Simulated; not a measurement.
# Ba2Ir2F8, a composed functional: a self-consistent calculation at fixed positions

Program: an electronic-structure code (development build), plane waves with its own PAW datasets. The cell is a known structure type with other elements put in, then strained and with its atoms displaced. It was generated, and needn't be a real material.

## Input

Lengths are in Å, energies in eV and positions fractional. Keys for the starting density, mixing and convergence are left out.

```yaml
crystal:
  lattice:
    - [4.199631, 0.134587, 0.047514]
    - [1.865337, -7.438181, -0.05863]
    - [-0.066349, -0.066035, -5.579396]
  atoms:
    - { symbol: Ba, position: [0.092592, 0.724451, 0.258231] }
    - { symbol: Ba, position: [0.845523, 0.261518, 0.739886] }
    - { symbol: Ir, position: [0.33588, 0.189705, 0.255763] }
    - { symbol: Ir, position: [0.548372, 0.769248, 0.800055] }
    - { symbol: F, position: [0.234757, 0.402042, 0.485238] }
    - { symbol: F, position: [0.686239, 0.595684, 0.984581] }
    - { symbol: F, position: [0.348401, 0.33528, 0.021945] }
    - { symbol: F, position: [0.750031, 0.642829, 0.473311] }
    - { symbol: F, position: [0.515462, 0.953129, 0.089701] }
    - { symbol: F, position: [0.432554, 0.04738, 0.583797] }
    - { symbol: F, position: [0.930566, 0.178891, 0.2744] }
    - { symbol: F, position: [0.125894, 0.830647, 0.788282] }
kpoints:
  mp_grid: { grid: [5, 3, 3], shift: [0.0, 0.0, 0.5] }
magnetization:
  spin_polarized: false
scf:
  occupations: { method: fermi_dirac }
  lower_state_search: "off"
hamiltonian:
  pseudopotentials: { kind: paw }
  xc: { exchange: slater, correlation: pbe }
basis:
  ecutwfc: 420
```

## Result

- Free energy: -40849.6533 eV per cell, -3404.1378 eV per atom (its zero depends on the PAW datasets)
- Energy extrapolated to zero smearing: -40849.5912 eV per cell
- Valence electrons: 110
- k-points at the start of the run: 23
- Spin: not polarised

Electrons near each atom are the smooth valence density's integral over a sphere (radii in Å: Ba 1.40, Ir 1.40, F 0.96). The spheres may overlap, only waves up to 11 Å⁻¹ are summed, and the values aren't ionic charges.

| Atom | Electrons |
|---|---|
| Ba 1 | 7.52 |
| Ba 2 | 7.33 |
| Ir 3 | 17.35 |
| Ir 4 | 17.33 |
| F 5 | 6.67 |
| F 6 | 6.96 |
| F 7 | 6.90 |
| F 8 | 6.73 |
| F 9 | 6.67 |
| F 10 | 6.65 |
| F 11 | 6.87 |
| F 12 | 6.84 |

Long-wave Fourier components of the smooth valence density, as its integral over the cell times exp(-iG·r), in electrons:

| h k l | d, Å | Re | Im |
|---|---|---|---|
| 0 1 0 | 7.493 | 6.04 | 0.18 |
| 0 0 1 | 5.577 | 3.43 | -3.00 |
| 0 1 1 | 4.521 | -21.0 | 5.16 |
| 0 1 -1 | 4.428 | 23.8 | 8.43 |
| 1 0 0 | 4.105 | -18.2 | -8.49 |
| 1 1 0 | 3.973 | -24.9 | -11.3 |
| 0 2 0 | 3.746 | -26.5 | -6.26 |
| 1 0 -1 | 3.351 | 1.51 | 9.04 |
| 1 -1 0 | 3.316 | 8.99 | -2.23 |
| 1 0 1 | 3.263 | -19.9 | -3.00 |
| 1 1 -1 | 3.260 | -8.54 | -14.0 |
| 1 1 1 | 3.213 | 16.7 | 6.33 |
| 0 2 1 | 3.142 | -20.0 | 6.91 |
| 1 2 0 | 3.116 | 10.3 | 2.04 |

This state isn't known to be the ground state.
